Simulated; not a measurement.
# WIn, a composed functional: a self-consistent calculation at fixed positions

Program: an electronic-structure code (development build), plane waves with its own PAW datasets. The cell is a known structure type with other elements put in, at an estimated volume. It was generated, and needn't be a real material.

## Input

Lengths are in Å, energies in eV and positions fractional. Keys for the starting density, mixing and convergence are left out.

```yaml
crystal:
  lattice:
    - [1.75069419, 3.03228999, 0.0]
    - [-1.75069419, 3.03228999, 0.0]
    - [0.0, 0.0, 3.41515169]
  atoms:
    - { symbol: W, position: [0.0, 0.0, 0.0] }
    - { symbol: In, position: [0.66667, 0.66666, 0.5] }
kpoints:
  mp_grid: { grid: [6, 6, 5], shift: [0.0, 0.0, 0.0] }
magnetization:
  spin_polarized: false
scf:
  occupations: { method: fermi_dirac }
  lower_state_search: "off"
hamiltonian:
  pseudopotentials: { kind: paw }
  xc: { exchange: pbe, correlation: pbe }
basis:
  ecutwfc: 420
```

## Result

- Free energy: -15979.4576 eV per cell, -7989.7288 eV per atom (its zero depends on the PAW datasets)
- Energy extrapolated to zero smearing: -15979.4167 eV per cell
- Valence electrons: 27
- k-points at the start of the run: 21
- Spin: not polarised

Electrons near each atom are the smooth valence density's integral over a sphere (radii in Å: W 1.40, In 1.40). The spheres may overlap, only waves up to 11 Å⁻¹ are summed, and the values aren't ionic charges.

| Atom | Electrons |
|---|---|
| W 1 | 12.46 |
| In 2 | 12.11 |

Long-wave Fourier components of the smooth valence density, as its integral over the cell times exp(-iG·r), in electrons:

| h k l | d, Å | Re | Im |
|---|---|---|---|
| 0 0 1 | 3.415 | -0.09 | 0.00 |
| 0 1 0 | 3.032 | 3.60 | 6.59 |
| 1 0 0 | 3.032 | 3.60 | 6.59 |
| 1 1 0 | 3.032 | 3.60 | -6.59 |
| 1 1 1 | 2.268 | 7.66 | 4.83 |
| 1 1 -1 | 2.268 | 7.66 | 4.83 |
| 0 1 1 | 2.268 | 7.66 | -4.83 |
| 0 1 -1 | 2.268 | 7.66 | -4.83 |
| 1 0 1 | 2.268 | 7.66 | -4.83 |
| 1 0 -1 | 2.268 | 7.66 | -4.83 |
| 1 2 0 | 1.751 | 6.79 | 0.00 |
| 2 1 0 | 1.751 | 6.79 | 0.00 |
| 1 -1 0 | 1.751 | 6.79 | 0.00 |
| 0 0 2 | 1.708 | 6.29 | 0.00 |

This state isn't known to be the ground state.
